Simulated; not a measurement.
# Zn, PBE: a self-consistent calculation at fixed positions

Program: an electronic-structure code (development build), plane waves with its own PAW datasets. The cell is a known structure type with other elements put in, then strained and with its atoms displaced. It was generated, and needn't be a real material.

## Input

Lengths are in Å, energies in eV and positions fractional. Keys for the starting density, mixing and convergence are left out.

```yaml
crystal:
  lattice:
    - [-0.013455, 2.050126, 2.051704]
    - [1.976383, 0.013012, 2.025237]
    - [1.988304, 2.035579, 0.001091]
  atoms:
    - { symbol: Zn, position: [0.915483, 0.776149, 0.244238] }
kpoints:
  mp_grid: { grid: [8, 8, 8], shift: [0.0, 0.5, 0.0] }
magnetization:
  spin_polarized: false
scf:
  occupations: { method: fermi_dirac }
  lower_state_search: "off"
hamiltonian:
  pseudopotentials: { kind: paw }
  xc: pbe
basis:
  ecutwfc: 420
```

## Result

- Free energy: -3318.9892 eV per cell, -3318.9892 eV per atom (its zero depends on the PAW datasets)
- Energy extrapolated to zero smearing: -3318.9830 eV per cell
- Valence electrons: 12
- k-points at the start of the run: 256
- Spin: not polarised

Electrons near each atom are the smooth valence density's integral over a sphere (radii in Å: Zn 1.40). The spheres may overlap, only waves up to 11 Å⁻¹ are summed, and the values aren't ionic charges.

| Atom | Electrons |
|---|---|
| Zn 1 | 11.04 |

Long-wave Fourier components of the smooth valence density, as its integral over the cell times exp(-iG·r), in electrons:

| h k l | d, Å | Re | Im |
|---|---|---|---|
| 1 0 0 | 2.354 | 6.21 | 3.65 |
| 1 1 1 | 2.333 | 6.58 | 2.81 |
| 0 0 1 | 2.332 | 0.26 | -7.14 |
| 0 1 0 | 2.314 | 1.16 | 7.01 |
| 1 1 0 | 2.038 | -2.31 | 6.03 |
| 1 0 1 | 2.036 | 3.47 | -5.44 |
| 0 1 1 | 1.989 | 6.28 | -0.81 |
| 2 1 1 | 1.450 | 2.79 | 3.77 |
| 1 0 -1 | 1.432 | -2.19 | 4.06 |
| 0 1 -1 | 1.431 | -4.52 | 0.92 |
| 1 -1 0 | 1.423 | 2.94 | -3.52 |
| 1 1 2 | 1.422 | 1.95 | -4.14 |
| 1 2 1 | 1.414 | -1.08 | 4.42 |
| 2 1 0 | 1.235 | -2.97 | 2.37 |

This state isn't known to be the ground state.
